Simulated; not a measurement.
# N8Al16C6, a composed functional: a self-consistent calculation at fixed positions

Program: an electronic-structure code (development build), plane waves with its own PAW datasets. The cell is a slab in vacuum. It was generated, and needn't be a real material.

## Input

Lengths are in Å, energies in eV and positions fractional. Keys for the starting density, mixing and convergence are left out.

```yaml
crystal:
  lattice:
    - [18.648061, 0.0, 0.0]
    - [0.078114, 3.200187, 0.0]
    - [0.0, 0.0, 15.558558]
  atoms:
    - { symbol: "N", position: [0.286819, 0.739202, 0.123338] }
    - { symbol: "N", position: [0.265088, 0.226078, 0.307648] }
    - { symbol: "N", position: [0.697157, 0.744425, 0.055025] }
    - { symbol: "N", position: [0.675342, 0.239675, 0.235321] }
    - { symbol: Al, position: [0.433928, 0.740792, 0.144444] }
    - { symbol: Al, position: [0.412624, 0.220592, 0.328529] }
    - { symbol: Al, position: [0.545751, 0.749423, 0.0347] }
    - { symbol: Al, position: [0.526284, 0.234981, 0.216338] }
    - { symbol: "N", position: [0.145505, 0.237548, 0.168321] }
    - { symbol: "N", position: [0.124709, 0.729633, 0.35216] }
    - { symbol: "N", position: [0.836099, 0.248385, 0.01462] }
    - { symbol: "N", position: [0.817019, 0.735662, 0.190315] }
    - { symbol: Al, position: [0.32816, 0.741115, 0.010904] }
    - { symbol: Al, position: [0.306159, 0.238381, 0.190401] }
    - { symbol: Al, position: [0.654027, 0.729109, 0.17052] }
    - { symbol: Al, position: [0.633281, 0.225602, 0.351841] }
    - { symbol: C, position: [0.43285, 0.740599, 0.019122] }
    - { symbol: C, position: [0.412017, 0.223646, 0.205305] }
    - { symbol: C, position: [0.547041, 0.745816, 0.160515] }
    - { symbol: C, position: [0.529918, 0.221351, 0.339883] }
    - { symbol: Al, position: [0.039009, 0.234685, 0.155481] }
    - { symbol: Al, position: [0.017945, 0.719097, 0.338762] }
    - { symbol: Al, position: [0.941373, 0.249709, 0.022331] }
    - { symbol: Al, position: [0.923438, 0.730284, 0.201971] }
    - { symbol: Al, position: [0.177139, 0.751919, 0.112874] }
    - { symbol: Al, position: [0.160304, 0.228279, 0.294764] }
    - { symbol: Al, position: [0.801752, 0.749559, 0.068734] }
    - { symbol: Al, position: [0.782462, 0.232424, 0.248324] }
    - { symbol: C, position: [0.990311, 0.747151, 0.091068] }
    - { symbol: C, position: [0.967983, 0.233452, 0.268377] }
kpoints:
  mp_grid: { grid: [1, 6, 1], shift: [0.5, 0.0, 0.0] }
magnetization:
  spin_polarized: false
scf:
  occupations: { method: fermi_dirac }
  lower_state_search: "off"
hamiltonian:
  pseudopotentials: { kind: paw }
  xc: { exchange: { pbe: 0.85, rpbe: 0.15 }, correlation: lyp }
basis:
  ecutwfc: 420
```

## Result

- Free energy: -13202.0828 eV per cell, -440.0694 eV per atom (its zero depends on the PAW datasets)
- Energy extrapolated to zero smearing: -13201.9199 eV per cell
- Valence electrons: 112
- k-points at the start of the run: 4
- Spin: not polarised

Electrons near each atom are the smooth valence density's integral over a sphere (radii in Å: N 1.02, Al 1.40, C 1.06). The spheres may overlap, only waves up to 11 Å⁻¹ are summed, and the values aren't ionic charges.

| Atom | Electrons |
|---|---|
| N 1 | 5.05 |
| N 2 | 4.61 |
| N 3 | 4.60 |
| N 4 | 5.05 |
| Al 5 | 3.30 |
| Al 6 | 2.12 |
| Al 7 | 2.13 |
| Al 8 | 3.44 |
| N 9 | 5.06 |
| N 10 | 4.82 |
| N 11 | 4.87 |
| N 12 | 5.06 |
| Al 13 | 2.37 |
| Al 14 | 3.01 |
| Al 15 | 3.05 |
| Al 16 | 2.29 |
| C 17 | 3.63 |
| C 18 | 4.23 |
| C 19 | 4.25 |
| C 20 | 3.63 |
| Al 21 | 2.59 |
| Al 22 | 2.21 |
| Al 23 | 2.29 |
| Al 24 | 2.68 |
| Al 25 | 2.61 |
| Al 26 | 2.89 |
| Al 27 | 3.10 |
| Al 28 | 2.53 |
| C 29 | 3.86 |
| C 30 | 3.84 |

Long-wave Fourier components of the smooth valence density, as its integral over the cell times exp(-iG·r), in electrons:

| h k l | d, Å | Re | Im |
|---|---|---|---|
| 1 0 0 | 18.642 | -2.68 | -0.32 |
| 0 0 1 | 15.559 | 35.8 | -76.7 |
| 1 0 1 | 11.945 | -4.95 | 8.57 |
| 1 0 -1 | 11.945 | 1.82 | 5.89 |
| 2 0 0 | 9.321 | -0.51 | 0.24 |
| 2 0 1 | 7.996 | -8.99 | 11.9 |
| 2 0 -1 | 7.996 | 1.93 | 11.8 |
| 0 0 2 | 7.779 | -19.1 | -23.4 |
| 1 0 2 | 7.179 | 5.21 | 6.29 |
| 1 0 -2 | 7.179 | -4.66 | 4.33 |
| 3 0 0 | 6.214 | -2.20 | -0.69 |
| 2 0 2 | 5.973 | 6.17 | 12.2 |
| 2 0 -2 | 5.973 | -6.76 | 4.28 |
| 3 0 1 | 5.771 | 1.58 | -1.40 |

This state isn't known to be the ground state.
